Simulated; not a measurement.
# Tl12La2Ba4Re2, a composed functional: a self-consistent calculation at fixed positions

Program: an electronic-structure code (development build), plane waves with its own PAW datasets. The cell is disordered. It was generated, and needn't be a real material.

## Input

Lengths are in Å, energies in eV and positions fractional. Keys for the starting density, mixing and convergence are left out.

```yaml
crystal:
  lattice:
    - [7.727911, -1.634053, -0.332001]
    - [-1.415805, 9.850524, 0.026188]
    - [0.415819, 0.393669, 7.972995]
  atoms:
    - { symbol: Tl, position: [0.37547, 0.069151, 0.554949] }
    - { symbol: Tl, position: [0.869491, 0.469869, 0.320337] }
    - { symbol: Tl, position: [0.788341, 0.924521, 0.749789] }
    - { symbol: Tl, position: [0.343278, 0.147857, 0.220822] }
    - { symbol: Tl, position: [0.11242, 0.801095, 0.645658] }
    - { symbol: Tl, position: [0.696472, 0.218511, 0.708186] }
    - { symbol: Tl, position: [0.62575, 0.512925, 0.979355] }
    - { symbol: Tl, position: [0.861619, 0.175635, 0.267728] }
    - { symbol: Tl, position: [0.402677, 0.247689, 0.886906] }
    - { symbol: Tl, position: [0.030405, 0.930809, 0.350226] }
    - { symbol: Tl, position: [0.761906, 0.910232, 0.111158] }
    - { symbol: Tl, position: [0.974723, 0.501777, 0.656426] }
    - { symbol: La, position: [0.433587, 0.942944, 0.911635] }
    - { symbol: La, position: [0.010075, 0.724766, 0.047208] }
    - { symbol: Ba, position: [0.563639, 0.480638, 0.581602] }
    - { symbol: Ba, position: [0.091568, 0.22304, 0.621418] }
    - { symbol: Ba, position: [0.398942, 0.812373, 0.343923] }
    - { symbol: Ba, position: [0.256576, 0.440698, 0.238902] }
    - { symbol: Re, position: [0.335842, 0.604003, 0.86938] }
    - { symbol: Re, position: [0.953757, 0.338726, 0.957684] }
kpoints:
  mp_grid: { grid: [3, 2, 3], shift: [0.0, 0.5, 0.0] }
magnetization:
  spin_polarized: false
scf:
  occupations: { method: fermi_dirac }
  lower_state_search: "off"
hamiltonian:
  pseudopotentials: { kind: paw }
  xc: { exchange: r2scan, correlation: pbesol }
basis:
  ecutwfc: 500
```

## Result

- Free energy: -195899.7344 eV per cell, -9794.9867 eV per atom (its zero depends on the PAW datasets)
- Energy extrapolated to zero smearing: -195899.4746 eV per cell
- Valence electrons: 248
- k-points at the start of the run: 9
- Spin: not polarised

Electrons near each atom are the smooth valence density's integral over a sphere (radii in Å: Tl 1.40, La 1.40, Ba 1.40, Re 1.40). The spheres may overlap, only waves up to 11 Å⁻¹ are summed, and the values aren't ionic charges.

| Atom | Electrons |
|---|---|
| Tl 1 | 11.57 |
| Tl 2 | 11.43 |
| Tl 3 | 11.33 |
| Tl 4 | 11.47 |
| Tl 5 | 11.48 |
| Tl 6 | 11.55 |
| Tl 7 | 11.43 |
| Tl 8 | 11.41 |
| Tl 9 | 11.54 |
| Tl 10 | 11.48 |
| Tl 11 | 11.49 |
| Tl 12 | 11.50 |
| La 13 | 8.33 |
| La 14 | 8.26 |
| Ba 15 | 7.47 |
| Ba 16 | 7.52 |
| Ba 17 | 7.45 |
| Ba 18 | 7.51 |
| Re 19 | 13.24 |
| Re 20 | 13.33 |

Long-wave Fourier components of the smooth valence density, as its integral over the cell times exp(-iG·r), in electrons:

| h k l | d, Å | Re | Im |
|---|---|---|---|
| 0 1 0 | 9.335 | 2.87 | -17.3 |
| 0 0 1 | 7.985 | 12.9 | 15.0 |
| 1 0 0 | 7.423 | 13.9 | 0.76 |
| 1 -1 0 | 7.126 | -15.8 | -11.3 |
| 0 1 1 | 6.212 | -15.9 | -8.51 |
| 0 1 -1 | 5.934 | -14.2 | 13.6 |
| 1 0 1 | 5.477 | -13.5 | -4.20 |
| 1 0 -1 | 5.397 | -14.9 | 22.0 |
| 1 -1 -1 | 5.373 | 6.71 | 32.4 |
| 1 -1 1 | 5.262 | 9.40 | 7.03 |
| 1 1 0 | 5.028 | 0.51 | 2.80 |
| 1 -2 0 | 4.757 | 13.0 | -10.4 |
| 0 2 0 | 4.668 | 12.7 | 12.6 |
| 1 1 1 | 4.324 | -18.1 | 15.0 |

This state isn't known to be the ground state.
